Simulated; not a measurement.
# DyHf7O16, r2SCAN: a self-consistent calculation at fixed positions

Program: an electronic-structure code (development build), plane waves with its own PAW datasets. The cell is a crystal's, with a point defect. It was generated, and needn't be a real material.

## Input

Lengths are in Å, energies in eV and positions fractional. Keys for the starting density, mixing and convergence are left out.

```yaml
crystal:
  lattice:
    - [0.0, 5.10431618, 5.10431618]
    - [5.10431618, 0.0, 5.10431618]
    - [5.10431618, 5.10431618, 0.0]
  atoms:
    - { symbol: Dy, position: [0.0, 0.0, 0.0], spin: 4.0 }
    - { symbol: Hf, position: [0.0, 0.0, 0.5] }
    - { symbol: Hf, position: [0.0, 0.5, 0.0] }
    - { symbol: Hf, position: [0.0, 0.5, 0.5] }
    - { symbol: Hf, position: [0.5, 0.0, 0.0] }
    - { symbol: Hf, position: [0.5, 0.0, 0.5] }
    - { symbol: Hf, position: [0.5, 0.5, 0.0] }
    - { symbol: Hf, position: [0.5, 0.5, 0.5] }
    - { symbol: O, position: [0.125, 0.125, 0.125] }
    - { symbol: O, position: [0.125, 0.125, 0.625] }
    - { symbol: O, position: [0.125, 0.625, 0.125] }
    - { symbol: O, position: [0.125, 0.625, 0.625] }
    - { symbol: O, position: [0.625, 0.125, 0.125] }
    - { symbol: O, position: [0.625, 0.125, 0.625] }
    - { symbol: O, position: [0.625, 0.625, 0.125] }
    - { symbol: O, position: [0.625, 0.625, 0.625] }
    - { symbol: O, position: [0.375, 0.375, 0.375] }
    - { symbol: O, position: [0.375, 0.375, 0.875] }
    - { symbol: O, position: [0.375, 0.875, 0.375] }
    - { symbol: O, position: [0.375, 0.875, 0.875] }
    - { symbol: O, position: [0.875, 0.375, 0.375] }
    - { symbol: O, position: [0.875, 0.375, 0.875] }
    - { symbol: O, position: [0.875, 0.875, 0.375] }
    - { symbol: O, position: [0.875, 0.875, 0.875] }
kpoints:
  mp_grid: { grid: [3, 3, 3], shift: [0.0, 0.0, 0.0] }
magnetization:
  spin_polarized: true
scf:
  occupations: { method: fermi_dirac }
hamiltonian:
  pseudopotentials: { kind: paw }
  xc: r2scan
basis:
  ecutwfc: 500
total_charge: -2
```

## Result

- Free energy: -129857.0372 eV per cell, -5410.7099 eV per atom (its zero depends on the PAW datasets)
- Energy extrapolated to zero smearing: -129856.9096 eV per cell
- Valence electrons: 300
- k-points at the start of the run: 14 (the crystal's symmetry wasn't imposed)
- Spin: collinear

Electrons near each atom are the smooth valence density's integral over a sphere (radii in Å: Dy 1.40, Hf 1.40, O 0.95). The spheres may overlap, only waves up to 11 Å⁻¹ are summed, and the values aren't ionic charges. The spin moments are the program's own, from other spheres that don't overlap.

| Atom | Electrons | Spin moment, μB |
|---|---|---|
| Dy 1 | 18.40 | 4.73 |
| Hf 2 | 24.12 | 0.00 |
| Hf 3 | 24.12 | -0.01 |
| Hf 4 | 24.12 | 0.00 |
| Hf 5 | 24.12 | 0.00 |
| Hf 6 | 24.12 | -0.01 |
| Hf 7 | 24.12 | 0.00 |
| Hf 8 | 24.14 | 0.00 |
| O 9 | 5.87 | 0.00 |
| O 10 | 5.87 | 0.00 |
| O 11 | 5.87 | 0.00 |
| O 12 | 5.86 | 0.00 |
| O 13 | 5.87 | 0.00 |
| O 14 | 5.86 | 0.00 |
| O 15 | 5.86 | 0.00 |
| O 16 | 5.86 | 0.00 |
| O 17 | 5.86 | 0.00 |
| O 18 | 5.86 | 0.00 |
| O 19 | 5.86 | 0.00 |
| O 20 | 5.87 | 0.00 |
| O 21 | 5.86 | 0.00 |
| O 22 | 5.87 | 0.00 |
| O 23 | 5.87 | 0.00 |
| O 24 | 5.87 | 0.00 |

Long-wave Fourier components of the smooth valence density, as its integral over the cell times exp(-iG·r), in electrons:

| h k l | d, Å | Re | Im |
|---|---|---|---|
| 0 0 1 | 5.894 | -5.49 | 0.00 |
| 0 1 0 | 5.894 | -5.49 | 0.00 |
| 1 0 0 | 5.894 | -5.49 | 0.00 |
| 1 1 1 | 5.894 | -5.49 | 0.00 |
| 0 1 1 | 5.104 | -5.42 | 0.00 |
| 1 0 1 | 5.104 | -5.42 | 0.00 |
| 1 1 0 | 5.104 | -5.42 | 0.00 |
| 0 1 -1 | 3.609 | -4.94 | 0.00 |
| 1 0 -1 | 3.609 | -4.95 | 0.00 |
| 1 1 2 | 3.609 | -4.95 | 0.00 |
| 1 2 1 | 3.609 | -4.95 | 0.00 |
| 1 -1 0 | 3.609 | -4.95 | 0.00 |
| 2 1 1 | 3.609 | -4.94 | 0.00 |
| 0 1 2 | 3.078 | -4.77 | 0.00 |

This state isn't known to be the ground state. An open f shell has many self-consistent states, and a run often ends in a higher one.
